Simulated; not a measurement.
# Sr2CuB6W, PBE: a self-consistent calculation at fixed positions

Program: an electronic-structure code (development build), plane waves with its own PAW datasets. The cell is a known structure type with other elements put in, at an estimated volume. It was generated, and needn't be a real material.

## Input

Lengths are in Å, energies in eV and positions fractional. Keys for the starting density, mixing and convergence are left out.

```yaml
crystal:
  lattice:
    - [0.0, 5.401292, 0.0]
    - [5.401292, 0.0, 0.0]
    - [2.700646, 2.700646, -4.186275]
  atoms:
    - { symbol: Sr, position: [0.75, 0.25, 0.5] }
    - { symbol: Sr, position: [0.25, 0.75, 0.5] }
    - { symbol: Cu, position: [0.0, 0.0, 0.0] }
    - { symbol: B, position: [0.276, 0.276, 0.448] }
    - { symbol: B, position: [0.724, 0.724, 0.552] }
    - { symbol: W, position: [0.5, 0.5, 0.0] }
    - { symbol: B, position: [0.213, 0.289, 0.0] }
    - { symbol: B, position: [0.289, 0.787, 0.0] }
    - { symbol: B, position: [0.787, 0.711, 0.0] }
    - { symbol: B, position: [0.711, 0.213, 0.0] }
kpoints:
  mp_grid: { grid: [4, 4, 4], shift: [0.0, 0.0, 0.5] }
magnetization:
  spin_polarized: false
scf:
  occupations: { method: methfessel_paxton, width: 0.016 }
  lower_state_search: "off"
hamiltonian:
  pseudopotentials: { kind: paw }
  xc: pbe
basis:
  ecutwfc: 420
```

## Result

- Free energy: -25022.1567 eV per cell, -2502.2157 eV per atom (its zero depends on the PAW datasets)
- Energy extrapolated to zero smearing: -25022.1567 eV per cell
- Valence electrons: 71
- k-points at the start of the run: 12
- Spin: not polarised

Electrons near each atom are the smooth valence density's integral over a sphere (radii in Å: Sr 1.40, Cu 1.40, B 1.15, W 1.40). The spheres may overlap, only waves up to 11 Å⁻¹ are summed, and the values aren't ionic charges.

| Atom | Electrons |
|---|---|
| Sr 1 | 8.36 |
| Sr 2 | 8.36 |
| Cu 3 | 19.66 |
| B 4 | 2.93 |
| B 5 | 2.93 |
| W 6 | 14.29 |
| B 7 | 2.97 |
| B 8 | 2.97 |
| B 9 | 2.97 |
| B 10 | 2.97 |

Long-wave Fourier components of the smooth valence density, as its integral over the cell times exp(-iG·r), in electrons:

| h k l | d, Å | Re | Im |
|---|---|---|---|
| 0 1 0 | 4.539 | 5.43 | 0.00 |
| 0 1 1 | 4.539 | 5.43 | 0.00 |
| 1 0 0 | 4.539 | 5.43 | 0.00 |
| 1 0 1 | 4.539 | 5.43 | 0.00 |
| 0 0 1 | 4.186 | 17.5 | 0.00 |
| 1 1 1 | 3.819 | 16.5 | 0.00 |
| 1 -1 0 | 3.819 | 16.5 | 0.00 |
| 1 1 0 | 2.821 | 27.1 | 0.00 |
| 1 1 2 | 2.821 | 27.1 | 0.00 |
| 1 -1 1 | 2.821 | 27.1 | 0.00 |
| 1 -1 -1 | 2.821 | 27.1 | 0.00 |
| 0 2 1 | 2.701 | 26.7 | 0.00 |
| 2 0 1 | 2.701 | 26.7 | 0.00 |
| 0 1 2 | 2.479 | 8.27 | 0.00 |

This state isn't known to be the ground state.
